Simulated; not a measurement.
# Sb2Te4Sn, r2SCAN: a self-consistent calculation at fixed positions

Program: an electronic-structure code (development build), plane waves with its own PAW datasets. The cell matches entry 1541874 of the Crystallography Open Database, at 1.022 times its volume per atom.

## Input

Lengths are in Å, energies in eV and positions fractional. Keys for the starting density, mixing and convergence are left out.

```yaml
crystal:
  lattice:
    - [4.341523, 0.0, 0.0]
    - [-2.170762, 3.75987, 0.0]
    - [-2.170762, 1.25329, 14.001664]
  atoms:
    - { symbol: Sb, position: [0.432, 0.568, 0.296] }
    - { symbol: Sb, position: [0.568, 0.432, 0.704] }
    - { symbol: Te, position: [0.146, 0.854, 0.438] }
    - { symbol: Te, position: [0.854, 0.146, 0.562] }
    - { symbol: Sn, position: [0.0, 0.0, 0.0] }
    - { symbol: Te, position: [0.284, 0.716, 0.852] }
    - { symbol: Te, position: [0.716, 0.284, 0.148] }
kpoints:
  mp_grid: { grid: [5, 5, 2], shift: [0.5, 0.5, 0.0] }
magnetization:
  spin_polarized: false
scf:
  occupations: { method: fermi_dirac, width: 0.0398 }
  lower_state_search: "off"
hamiltonian:
  pseudopotentials: { kind: paw }
  xc: r2scan
basis:
  ecutwfc: 500
```

## Result

- Free energy: -47016.1732 eV per cell, -6716.5962 eV per atom (its zero depends on the PAW datasets)
- Energy extrapolated to zero smearing: -47016.1713 eV per cell
- Valence electrons: 108
- k-points at the start of the run: 18
- Spin: not polarised

Electrons near each atom are the smooth valence density's integral over a sphere (radii in Å: Sb 1.40, Te 1.40, Sn 1.40). The spheres may overlap, only waves up to 11 Å⁻¹ are summed, and the values aren't ionic charges.

| Atom | Electrons |
|---|---|
| Sb 1 | 12.83 |
| Sb 2 | 12.83 |
| Te 3 | 14.03 |
| Te 4 | 14.03 |
| Sn 5 | 11.98 |
| Te 6 | 14.03 |
| Te 7 | 14.03 |

Long-wave Fourier components of the smooth valence density, as its integral over the cell times exp(-iG·r), in electrons:

| h k l | d, Å | Re | Im |
|---|---|---|---|
| 0 0 1 | 14.002 | -4.87 | 0.00 |
| 0 0 2 | 7.001 | 2.19 | 0.00 |
| 0 0 3 | 4.667 | -4.79 | 0.00 |
| 1 -1 -1 | 3.745 | -0.51 | 0.00 |
| 0 1 0 | 3.745 | -0.52 | 0.00 |
| 1 0 0 | 3.745 | -0.52 | 0.00 |
| 0 1 1 | 3.701 | -2.83 | 0.00 |
| 1 0 -1 | 3.701 | -2.83 | 0.00 |
| 1 -1 0 | 3.701 | -2.83 | 0.00 |
| 1 -1 -2 | 3.540 | 2.04 | 0.00 |
| 0 1 -1 | 3.540 | 2.05 | 0.00 |
| 1 0 1 | 3.540 | 2.05 | 0.00 |
| 0 0 4 | 3.500 | -0.61 | 0.00 |
| 0 1 2 | 3.432 | -1.54 | 0.00 |

This state isn't known to be the ground state.
